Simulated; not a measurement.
# Ta2Ti2F8, a composed functional: a self-consistent calculation at fixed positions

Program: an electronic-structure code (development build), plane waves with its own PAW datasets. The cell is a known structure type with other elements put in, at an estimated volume. It was generated, and needn't be a real material.

## Input

Lengths are in Å, energies in eV and positions fractional. Keys for the starting density, mixing and convergence are left out.

```yaml
crystal:
  lattice:
    - [0.0, 4.05290934, 0.0]
    - [6.51245406, -2.02645467, 0.0]
    - [2.10910135, 0.0, -6.59278202]
  atoms:
    - { symbol: Ta, position: [0.1055, 0.211, 0.7673] }
    - { symbol: Ta, position: [0.8945, 0.789, 0.2327] }
    - { symbol: Ti, position: [0.1996, 0.3992, 0.1824] }
    - { symbol: Ti, position: [0.8004, 0.6008, 0.8176] }
    - { symbol: F, position: [0.141, 0.282, 0.474] }
    - { symbol: F, position: [0.859, 0.718, 0.526] }
    - { symbol: F, position: [0.262, 0.524, 0.86] }
    - { symbol: F, position: [0.738, 0.476, 0.14] }
    - { symbol: F, position: [0.058, 0.116, 0.134] }
    - { symbol: F, position: [0.942, 0.884, 0.866] }
    - { symbol: F, position: [0.64, 0.28, 0.8] }
    - { symbol: F, position: [0.36, 0.72, 0.2] }
kpoints:
  mp_grid: { grid: [5, 3, 3], shift: [0.0, 0.5, 0.0] }
magnetization:
  spin_polarized: false
scf:
  occupations: { method: fermi_dirac }
  lower_state_search: "off"
hamiltonian:
  pseudopotentials: { kind: paw }
  xc: { exchange: rpbe, correlation: pbe }
basis:
  ecutwfc: 420
```

## Result

- Free energy: -31377.5447 eV per cell, -2614.7954 eV per atom (its zero depends on the PAW datasets)
- Energy extrapolated to zero smearing: -31377.2533 eV per cell
- Valence electrons: 106
- k-points at the start of the run: 23
- Spin: not polarised

Electrons near each atom are the smooth valence density's integral over a sphere (radii in Å: Ta 1.40, Ti 1.40, F 0.96). The spheres may overlap, only waves up to 11 Å⁻¹ are summed, and the values aren't ionic charges.

| Atom | Electrons |
|---|---|
| Ta 1 | 11.48 |
| Ta 2 | 11.48 |
| Ti 3 | 11.46 |
| Ti 4 | 11.46 |
| F 5 | 6.80 |
| F 6 | 6.80 |
| F 7 | 6.79 |
| F 8 | 6.79 |
| F 9 | 6.79 |
| F 10 | 6.79 |
| F 11 | 6.79 |
| F 12 | 6.79 |

Long-wave Fourier components of the smooth valence density, as its integral over the cell times exp(-iG·r), in electrons:

| h k l | d, Å | Re | Im |
|---|---|---|---|
| 0 0 1 | 6.593 | 19.3 | 0.00 |
| 0 1 0 | 6.203 | -19.8 | 0.00 |
| 0 1 1 | 5.416 | 4.98 | 0.00 |
| 0 1 -1 | 3.956 | -14.2 | 0.00 |
| 1 0 0 | 3.853 | 28.7 | 0.00 |
| 1 -1 0 | 3.853 | 28.7 | 0.00 |
| 1 0 1 | 3.473 | -8.41 | 0.00 |
| 1 -1 -1 | 3.473 | -8.42 | 0.00 |
| 0 1 2 | 3.367 | 2.63 | 0.00 |
| 0 0 2 | 3.296 | -26.3 | 0.00 |
| 0 2 1 | 3.208 | 26.3 | 0.00 |
| 1 0 -1 | 3.197 | 9.15 | 0.00 |
| 1 -1 1 | 3.197 | 9.15 | 0.00 |
| 0 2 0 | 3.101 | -16.0 | 0.00 |

This state isn't known to be the ground state.
